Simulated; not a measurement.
# Pb2Bi2Cl2O4, PBE: a self-consistent calculation at fixed positions

Program: an electronic-structure code (development build), plane waves with its own PAW datasets. The cell is strained, with displaced atoms. It was generated, and needn't be a real material.

## Input

Lengths are in Å, energies in eV and positions fractional. Keys for the starting density, mixing and convergence are left out.

```yaml
crystal:
  lattice:
    - [-5.741133, -0.005438, 0.005738]
    - [-0.005388, -5.688479, 0.007949]
    - [2.864232, -0.006138, 6.308905]
  atoms:
    - { symbol: Pb, position: [0.375154, 0.758782, 0.781813] }
    - { symbol: Pb, position: [0.613006, 0.272448, 0.214036] }
    - { symbol: Bi, position: [0.103769, 0.726622, 0.16776] }
    - { symbol: Bi, position: [0.895445, 0.246693, 0.793297] }
    - { symbol: Cl, position: [0.732449, 0.767792, 0.48772] }
    - { symbol: Cl, position: [0.254058, 0.274759, 0.498425] }
    - { symbol: O, position: [0.762828, 0.998793, 0.987943] }
    - { symbol: O, position: [0.283859, 0.489013, 0.007041] }
    - { symbol: O, position: [0.232111, 0.986156, 0.996923] }
    - { symbol: O, position: [0.712056, 0.488508, 0.980333] }
kpoints:
  mp_grid: { grid: [4, 3, 3], shift: [0.5, 0.0, 0.5] }
magnetization:
  spin_polarized: false
scf:
  occupations: { method: fermi_dirac }
  lower_state_search: "off"
hamiltonian:
  pseudopotentials: { kind: paw }
  xc: pbe
basis:
  ecutwfc: 420
```

## Result

- Free energy: -53036.3534 eV per cell, -5303.6353 eV per atom (its zero depends on the PAW datasets)
- Energy extrapolated to zero smearing: -53036.3533 eV per cell
- Valence electrons: 96
- k-points at the start of the run: 18
- Spin: not polarised

Electrons near each atom are the smooth valence density's integral over a sphere (radii in Å: Pb 1.40, Bi 1.40, Cl 1.28, O 0.95). The spheres may overlap, only waves up to 11 Å⁻¹ are summed, and the values aren't ionic charges.

| Atom | Electrons |
|---|---|
| Pb 1 | 11.87 |
| Pb 2 | 11.91 |
| Bi 3 | 12.62 |
| Bi 4 | 12.52 |
| Cl 5 | 6.17 |
| Cl 6 | 6.17 |
| O 7 | 5.56 |
| O 8 | 5.63 |
| O 9 | 5.61 |
| O 10 | 5.58 |

Long-wave Fourier components of the smooth valence density, as its integral over the cell times exp(-iG·r), in electrons:

| h k l | d, Å | Re | Im |
|---|---|---|---|
| 0 0 1 | 6.312 | 25.0 | 1.68 |
| 0 1 0 | 5.689 | -2.66 | -0.25 |
| 1 0 0 | 5.230 | 0.15 | -0.58 |
| 1 0 -1 | 5.222 | 2.20 | -2.74 |
| 0 1 1 | 4.231 | -0.48 | 5.19 |
| 0 1 -1 | 4.220 | -0.67 | -1.62 |
| 1 1 0 | 3.856 | 18.3 | 1.30 |
| 1 1 -1 | 3.848 | -8.31 | -0.06 |
| 1 -1 -1 | 3.846 | 12.6 | -1.85 |
| 1 -1 0 | 3.845 | -12.5 | 0.93 |
| 1 0 1 | 3.397 | 2.67 | -0.21 |
| 1 0 -2 | 3.391 | 5.30 | 0.60 |
| 0 0 2 | 3.156 | 0.31 | -0.92 |
| 1 1 1 | 2.921 | 37.1 | 2.63 |

This state isn't known to be the ground state.
